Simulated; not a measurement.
# K2N2Si2O8, r2SCAN: a self-consistent calculation at fixed positions

Program: an electronic-structure code (development build), plane waves with its own PAW datasets. The cell is a known structure type with other elements put in, at an estimated volume. It was generated, and needn't be a real material.

## Input

Lengths are in Å, energies in eV and positions fractional. Keys for the starting density, mixing and convergence are left out.

```yaml
crystal:
  lattice:
    - [2.530461, 4.382884, 0.0]
    - [-2.530461, 4.382884, 0.0]
    - [0.0, 0.0, 8.543802]
  atoms:
    - { symbol: K, position: [0.0, 0.0, 0.25] }
    - { symbol: K, position: [0.0, 0.0, 0.75] }
    - { symbol: "N", position: [0.33333, 0.33334, 0.0594] }
    - { symbol: "N", position: [0.66667, 0.66666, 0.5594] }
    - { symbol: Si, position: [0.33333, 0.33334, 0.4416] }
    - { symbol: Si, position: [0.66667, 0.66666, 0.9416] }
    - { symbol: O, position: [0.616, 0.395, 0.0] }
    - { symbol: O, position: [0.989, 0.616, 0.0] }
    - { symbol: O, position: [0.395, 0.989, 0.0] }
    - { symbol: O, position: [0.011, 0.605, 0.5] }
    - { symbol: O, position: [0.605, 0.384, 0.5] }
    - { symbol: O, position: [0.384, 0.011, 0.5] }
    - { symbol: O, position: [0.33333, 0.33334, 0.26] }
    - { symbol: O, position: [0.66667, 0.66666, 0.76] }
kpoints:
  mp_grid: { grid: [4, 4, 2], shift: [0.0, 0.0, 0.0] }
magnetization:
  spin_polarized: false
scf:
  occupations: { method: fermi_dirac }
  lower_state_search: "off"
hamiltonian:
  pseudopotentials: { kind: paw }
  xc: r2scan
basis:
  ecutwfc: 500
```

## Result

- Free energy: -9672.1833 eV per cell, -690.8702 eV per atom (its zero depends on the PAW datasets)
- Energy extrapolated to zero smearing: -9672.1833 eV per cell
- Valence electrons: 84
- k-points at the start of the run: 8
- Spin: not polarised

Electrons near each atom are the smooth valence density's integral over a sphere (radii in Å: K 1.40, N 1.02, Si 1.40, O 0.95). The spheres may overlap, only waves up to 11 Å⁻¹ are summed, and the values aren't ionic charges.

| Atom | Electrons |
|---|---|
| K 1 | 7.83 |
| K 2 | 7.83 |
| N 3 | 4.38 |
| N 4 | 4.38 |
| Si 5 | 7.94 |
| Si 6 | 7.94 |
| O 7 | 5.80 |
| O 8 | 5.80 |
| O 9 | 5.80 |
| O 10 | 5.80 |
| O 11 | 5.80 |
| O 12 | 5.80 |
| O 13 | 5.86 |
| O 14 | 5.86 |

Long-wave Fourier components of the smooth valence density, as its integral over the cell times exp(-iG·r), in electrons:

| h k l | d, Å | Re | Im |
|---|---|---|---|
| 0 1 0 | 4.383 | -3.59 | 0.00 |
| 1 1 0 | 4.383 | -3.59 | 0.00 |
| 1 0 0 | 4.383 | -3.59 | 0.00 |
| 0 0 2 | 4.272 | 16.4 | -1.19 |
| 0 1 1 | 3.900 | -12.2 | -1.24 |
| 0 1 -1 | 3.900 | 12.2 | -1.24 |
| 1 1 1 | 3.900 | 12.2 | 1.24 |
| 1 1 -1 | 3.900 | -12.2 | 1.24 |
| 1 0 1 | 3.900 | -12.2 | -1.24 |
| 1 0 -1 | 3.900 | 12.2 | -1.24 |
| 0 1 2 | 3.059 | -13.4 | 0.76 |
| 0 1 -2 | 3.059 | -13.4 | -0.76 |
| 1 1 2 | 3.059 | -13.4 | 0.76 |
| 1 1 -2 | 3.059 | -13.4 | -0.76 |

This state isn't known to be the ground state.
